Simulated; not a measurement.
# Ga2Ni4Hf2, a composed functional: a self-consistent calculation at fixed positions

Program: an electronic-structure code (development build), plane waves with its own PAW datasets. The cell is disordered. It was generated, and needn't be a real material.

## Input

Lengths are in Å, energies in eV and positions fractional. Keys for the starting density, mixing and convergence are left out.

```yaml
crystal:
  lattice:
    - [4.291618, -0.027134, 0.384603]
    - [-0.121363, 5.114957, -0.225617]
    - [-0.025716, 0.870307, 5.166413]
  atoms:
    - { symbol: Ga, position: [0.634946, 0.763964, 0.260963] }
    - { symbol: Ga, position: [0.613744, 0.310787, 0.237607] }
    - { symbol: Ni, position: [0.238621, 0.020036, 0.151832] }
    - { symbol: Ni, position: [0.991192, 0.333843, 0.905792] }
    - { symbol: Ni, position: [0.498308, 0.372594, 0.731284] }
    - { symbol: Ni, position: [0.892054, 0.035643, 0.494673] }
    - { symbol: Hf, position: [0.108518, 0.512907, 0.392829] }
    - { symbol: Hf, position: [0.366526, 0.861654, 0.714846] }
kpoints:
  mp_grid: { grid: [4, 4, 4], shift: [0.0, 0.5, 0.5] }
magnetization:
  spin_polarized: false
scf:
  occupations: { method: gaussian, width: 0.1674 }
  lower_state_search: "off"
hamiltonian:
  pseudopotentials: { kind: paw }
  xc: { exchange: { pbe: 0.3, rpbe: 0.7 }, correlation: pbesol }
basis:
  ecutwfc: 420
```

## Result

- Free energy: -62465.7001 eV per cell, -7808.2125 eV per atom (its zero depends on the PAW datasets)
- Energy extrapolated to zero smearing: -62465.6596 eV per cell
- Valence electrons: 150
- k-points at the start of the run: 32
- Spin: not polarised

Electrons near each atom are the smooth valence density's integral over a sphere (radii in Å: Ga 1.40, Ni 1.38, Hf 1.40). The spheres may overlap, only waves up to 11 Å⁻¹ are summed, and the values aren't ionic charges.

| Atom | Electrons |
|---|---|
| Ga 1 | 12.72 |
| Ga 2 | 12.84 |
| Ni 3 | 18.15 |
| Ni 4 | 17.86 |
| Ni 5 | 17.88 |
| Ni 6 | 18.19 |
| Hf 7 | 24.41 |
| Hf 8 | 24.17 |

Long-wave Fourier components of the smooth valence density, as the integral over the cell of the density times exp(-iG·r), in electrons:

| h k l | d, Å | Re | Im |
|---|---|---|---|
| 0 0 1 | 5.180 | -17.5 | -3.30 |
| 0 1 0 | 5.078 | 1.39 | -11.8 |
| 1 0 0 | 4.290 | 0.42 | -18.8 |
| 0 1 1 | 3.878 | 4.55 | -12.8 |
| 1 0 1 | 3.455 | 2.36 | -19.5 |
| 0 1 -1 | 3.417 | -2.26 | -12.9 |
| 1 -1 0 | 3.351 | -16.6 | 7.97 |
| 1 1 0 | 3.208 | 5.30 | -16.9 |
| 1 0 -1 | 3.171 | -13.2 | 10.1 |
| 1 1 1 | 2.923 | 0.34 | -14.5 |
| 1 -1 -1 | 2.833 | 3.56 | -8.29 |
| 1 -1 1 | 2.795 | -3.77 | -24.0 |
| 0 0 2 | 2.590 | -26.2 | 6.11 |
| 1 1 -1 | 2.566 | -15.7 | -41.3 |

This state isn't known to be the ground state. Spin polarisation was switched off, and a magnetic state may lie much lower.
